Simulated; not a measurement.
# ScRh, PBEsol: a self-consistent calculation at fixed positions

Program: an electronic-structure code (development build), plane waves with its own PAW datasets. The cell is a known structure type with other elements put in, then strained and with its atoms displaced. It was generated, and needn't be a real material.

## Input

Lengths are in Å, energies in eV and positions fractional. Keys for the starting density, mixing and convergence are left out.

```yaml
crystal:
  lattice:
    - [0.011881, 2.673604, 2.710852]
    - [2.606584, 0.122738, 2.599995]
    - [2.617028, 2.573191, 0.112294]
  atoms:
    - { symbol: Sc, position: [0.478091, 0.537009, 0.517071] }
    - { symbol: Rh, position: [0.987273, 0.000705, 0.001584] }
kpoints:
  mp_grid: { grid: [6, 6, 6], shift: [0.0, 0.0, 0.5] }
magnetization:
  spin_polarized: false
scf:
  occupations: { method: fermi_dirac }
  lower_state_search: "off"
hamiltonian:
  pseudopotentials: { kind: paw }
  xc: pbesol
basis:
  ecutwfc: 420
```

## Result

- Free energy: -8450.9702 eV per cell, -4225.4851 eV per atom (its zero depends on the PAW datasets)
- Energy extrapolated to zero smearing: -8450.9604 eV per cell
- Valence electrons: 28
- k-points at the start of the run: 108
- Spin: not polarised

Electrons near each atom are the smooth valence density's integral over a sphere (radii in Å: Sc 1.40, Rh 1.40). The spheres may overlap, only waves up to 11 Å⁻¹ are summed, and the values aren't ionic charges.

| Atom | Electrons |
|---|---|
| Sc 1 | 9.94 |
| Rh 2 | 16.46 |

Long-wave Fourier components of the smooth valence density, as the integral over the cell of the density times exp(-iG·r), in electrons:

| h k l | d, Å | Re | Im |
|---|---|---|---|
| 1 1 1 | 3.084 | 4.65 | 2.05 |
| 1 0 0 | 3.065 | 4.54 | -0.01 |
| 0 0 1 | 2.909 | 4.33 | 0.57 |
| 0 1 0 | 2.893 | 4.44 | 1.39 |
| 0 1 1 | 2.606 | 14.6 | -1.98 |
| 1 1 0 | 2.592 | 14.8 | 0.19 |
| 1 0 1 | 2.555 | 14.6 | 0.81 |
| 2 1 1 | 1.903 | 9.87 | 0.66 |
| 1 0 -1 | 1.838 | 9.26 | 1.39 |
| 1 2 1 | 1.838 | 9.06 | -1.15 |
| 1 1 2 | 1.832 | 9.16 | -0.76 |
| 1 -1 0 | 1.817 | 8.95 | 1.75 |
| 0 1 -1 | 1.746 | 8.57 | -0.38 |
| 2 2 1 | 1.602 | 1.69 | 1.44 |

This state isn't known to be the ground state.
